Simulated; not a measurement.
# Au4Br4, PBEsol: a self-consistent calculation at fixed positions

Program: an electronic-structure code (development build), plane waves with its own PAW datasets. The cell is a crystal's, with a point defect. It was generated, and needn't be a real material.

## Input

Lengths are in Å, energies in eV and positions fractional. Keys for the starting density, mixing and convergence are left out.

```yaml
crystal:
  lattice:
    - [-3.451376, 3.157692, 4.449309]
    - [3.360602, -3.354914, 4.529156]
    - [3.561433, 3.46497, -4.597247]
  atoms:
    - { symbol: Au, position: [0.988597, 0.014812, 0.020476] }
    - { symbol: Au, position: [0.974822, 0.483299, 0.973925] }
    - { symbol: Au, position: [0.475007, 0.003504, 0.483501] }
    - { symbol: Br, position: [0.008142, 0.032762, 0.50752] }
    - { symbol: Br, position: [0.440559, 0.186587, 0.254759] }
    - { symbol: Br, position: [0.13723, 0.408006, 0.717268] }
    - { symbol: Br, position: [0.560041, 0.819628, 0.755623] }
    - { symbol: Au, position: [0.822054, 0.563493, 0.254684] }
kpoints:
  mp_grid: { grid: [4, 4, 4], shift: [0.5, 0.5, 0.0] }
magnetization:
  spin_polarized: false
scf:
  occupations: { method: fermi_dirac }
  lower_state_search: "off"
hamiltonian:
  pseudopotentials: { kind: paw }
  xc: pbesol
basis:
  ecutwfc: 420
```

## Result

- Free energy: -62969.9097 eV per cell, -7871.2387 eV per atom (its zero depends on the PAW datasets)
- Energy extrapolated to zero smearing: -62969.9096 eV per cell
- Valence electrons: 104
- k-points at the start of the run: 32
- Spin: not polarised

Electrons near each atom are the smooth valence density's integral over a sphere (radii in Å: Au 1.40, Br 1.40). The spheres may overlap, only waves up to 11 Å⁻¹ are summed, and the values aren't ionic charges.

| Atom | Electrons |
|---|---|
| Au 1 | 17.99 |
| Au 2 | 17.97 |
| Au 3 | 17.89 |
| Br 4 | 6.48 |
| Br 5 | 6.32 |
| Br 6 | 6.55 |
| Br 7 | 6.29 |
| Au 8 | 17.85 |

Long-wave Fourier components of the smooth valence density, as its integral over the cell times exp(-iG·r), in electrons:

| h k l | d, Å | Re | Im |
|---|---|---|---|
| 1 0 -1 | 5.529 | 27.6 | 8.40 |
| 0 1 -1 | 5.439 | -19.4 | -5.76 |
| 0 1 0 | 5.429 | 6.29 | -1.23 |
| 1 0 0 | 5.216 | 21.8 | 11.5 |
| 0 0 1 | 4.859 | 9.09 | -11.7 |
| 1 -1 0 | 4.707 | -12.5 | -11.0 |
| 1 1 -1 | 4.485 | 16.4 | -5.67 |
| 1 -1 -1 | 3.459 | 32.5 | 5.19 |
| 1 1 -2 | 3.373 | 6.74 | 11.3 |
| 1 -1 1 | 3.308 | -12.9 | 1.04 |
| 0 2 -1 | 3.277 | 25.8 | 9.97 |
| 1 1 0 | 3.224 | -25.6 | -13.1 |
| 2 0 -1 | 3.218 | -7.78 | -4.11 |
| 1 0 -2 | 2.970 | 13.2 | -5.32 |

This state isn't known to be the ground state.
